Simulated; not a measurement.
# TlS2Cr, PBEsol +U: a self-consistent calculation at fixed positions

Program: an electronic-structure code (development build), plane waves with its own PAW datasets. The cell is a slab in vacuum. It was generated, and needn't be a real material.

## Input

Lengths are in Å, energies in eV and positions fractional. Keys for the starting density, mixing and convergence are left out.

```yaml
crystal:
  lattice:
    - [7.505692, 0.0, 0.0]
    - [0.781339, -3.536355, 0.0]
    - [0.0, 0.0, 18.99332106]
  atoms:
    - { symbol: Tl, position: [0.46949, 0.652659, 0.4808571] }
    - { symbol: S, position: [0.138343, 0.286752, 0.51077795] }
    - { symbol: Cr, position: [0.970384, 0.858587, 0.44752574] }
    - { symbol: S, position: [0.754306, 0.986209, 0.55247426] }
kpoints:
  mp_grid: { grid: [3, 5, 1], shift: [0.5, 0.0, 0.0] }
magnetization:
  spin_polarized: false
scf:
  occupations: { method: fermi_dirac, width: 0.0393 }
  lower_state_search: "off"
hamiltonian:
  pseudopotentials: { kind: paw }
  xc: pbesol
  hubbard:
    projectors: all-electron-ortho-atomic
    sites: [{ species: Cr, l: d, u_eff: 5.05 }]
efield:
  axis: 3
  dipole_correction: true
  amplitude: -0.06
basis:
  ecutwfc: 420
```

## Result

- Free energy: -16406.8810 eV per cell, -4101.7202 eV per atom (its zero depends on the PAW datasets)
- Energy extrapolated to zero smearing: -16406.8710 eV per cell
- Valence electrons: 39
- k-points at the start of the run: 8
- Spin: not polarised

Electrons near each atom are the smooth valence density's integral over a sphere (radii in Å: Tl 1.40, S 1.32, Cr 1.40). The spheres may overlap, only waves up to 11 Å⁻¹ are summed, and the values aren't ionic charges.

| Atom | Electrons |
|---|---|
| Tl 1 | 11.15 |
| S 2 | 5.14 |
| Cr 3 | 12.81 |
| S 4 | 4.96 |

Eigenvalues of the Hubbard occupation matrices (for one spin):

- Cr 3 3d: 0.05 0.15 0.16 0.98 0.99

Long-wave Fourier components of the smooth valence density, as its integral over the cell times exp(-iG·r), in electrons:

| h k l | d, Å | Re | Im |
|---|---|---|---|
| 0 0 1 | 18.993 | -37.2 | -3.56 |
| 0 0 2 | 9.497 | 32.1 | 6.71 |
| 1 0 0 | 7.329 | 4.90 | 1.41 |
| 1 0 1 | 6.838 | -5.25 | -3.34 |
| 1 0 -1 | 6.838 | -3.33 | 1.31 |
| 0 0 3 | 6.331 | -25.0 | -9.10 |
| 1 0 2 | 5.802 | 4.27 | 4.16 |
| 1 0 -2 | 5.802 | 0.94 | -4.24 |
| 1 0 3 | 4.791 | -2.15 | -3.89 |
| 1 0 -3 | 4.791 | 1.77 | 6.73 |
| 0 0 4 | 4.748 | 17.1 | 10.5 |
| 1 0 4 | 3.985 | -0.67 | 2.75 |
| 1 0 -4 | 3.985 | -4.33 | -8.21 |
| 0 0 5 | 3.799 | -9.59 | -10.9 |

A later search on this cell and these settings reached a lower state, so the state above isn't the ground state.
